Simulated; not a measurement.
# Pr3Sb3BeSe, r2SCAN +U: a self-consistent calculation at fixed positions

Program: an electronic-structure code (development build), plane waves with its own PAW datasets. The cell is a stack of two films. It was generated, and needn't be a real material.

## Input

Lengths are in Å, energies in eV and positions fractional. Keys for the starting density, mixing and convergence are left out.

```yaml
crystal:
  lattice:
    - [4.090538, 0.003312, 0.08158]
    - [-2.048137, -3.593966, -0.056226]
    - [0.329074, 0.071896, 16.210499]
  atoms:
    - { symbol: Pr, position: [0.545859, 0.37858, 0.204214], spin: 2.0 }
    - { symbol: Pr, position: [0.131257, 0.750029, 0.496394], spin: 2.0 }
    - { symbol: Pr, position: [0.833944, 0.048213, 0.762499], spin: 2.0 }
    - { symbol: Sb, position: [0.199067, 0.625229, 0.069785], spin: 0.0 }
    - { symbol: Sb, position: [0.880646, 0.007981, 0.366247], spin: 0.0 }
    - { symbol: Sb, position: [0.468308, 0.31775, 0.612518], spin: 0.0 }
    - { symbol: Be, position: [0.90794, 0.279236, 0.925139], spin: 0.0 }
    - { symbol: Se, position: [0.571223, 0.610267, 0.957982], spin: 0.0 }
kpoints:
  mp_grid: { grid: [5, 5, 2], shift: [0.0, 0.0, 0.5] }
magnetization:
  spin_polarized: true
scf:
  occupations: { method: fermi_dirac, width: 0.026 }
hamiltonian:
  pseudopotentials: { kind: paw }
  xc: r2scan
  hubbard:
    projectors: all-electron-ortho-atomic
    sites: [{ species: Pr, l: f, u_eff: 2.26 }]
basis:
  ecutwfc: 500
```

## Result

- Free energy: -45916.4475 eV per cell, -5739.5559 eV per atom (its zero depends on the PAW datasets)
- Energy extrapolated to zero smearing: -45916.4404 eV per cell
- Valence electrons: 102
- k-points at the start of the run: 25
- Spin: collinear
- Total spin moment of the cell: about 8.5 μB

Electrons near each atom are the smooth valence density's integral over a sphere (radii in Å: Pr 1.40, Sb 1.40, Be 1.31, Se 1.40). The spheres may overlap, only waves up to 11 Å⁻¹ are summed, and the values aren't ionic charges. The spin moments are the program's own, from other spheres that don't overlap.

| Atom | Electrons | Spin moment, μB |
|---|---|---|
| Pr 1 | 10.38 | 2.37 |
| Pr 2 | 10.51 | 2.00 |
| Pr 3 | 10.42 | 2.50 |
| Sb 4 | 13.36 | 0.01 |
| Sb 5 | 13.19 | -0.04 |
| Sb 6 | 13.32 | -0.04 |
| Be 7 | 1.65 | 0.18 |
| Se 8 | 15.21 | 0.07 |

Long-wave Fourier components of the smooth valence density, as its integral over the cell times exp(-iG·r), in electrons:

| h k l | d, Å | Re | Im |
|---|---|---|---|
| 0 0 1 | 16.200 | 1.18 | -2.47 |
| 0 0 2 | 8.100 | 14.1 | -5.51 |
| 0 0 3 | 5.400 | 10.9 | -1.21 |
| 0 0 4 | 4.050 | 0.88 | 0.71 |
| 0 1 0 | 3.592 | -8.94 | 4.29 |
| 1 -1 0 | 3.555 | 14.9 | 3.10 |
| 1 0 0 | 3.551 | -7.86 | 3.73 |
| 0 1 -1 | 3.514 | -24.4 | 10.5 |
| 1 -1 1 | 3.501 | -1.34 | 15.8 |
| 0 1 1 | 3.501 | -15.1 | 13.6 |
| 1 0 1 | 3.491 | -13.8 | -6.51 |
| 1 0 -1 | 3.447 | -7.14 | 5.80 |
| 1 -1 -1 | 3.444 | 0.15 | 8.55 |
| 1 -1 2 | 3.304 | -21.5 | 8.74 |

A later search on this cell and these settings reached a lower state, so the state above isn't the ground state. An open f shell has many self-consistent states, and a run often ends in a higher one.
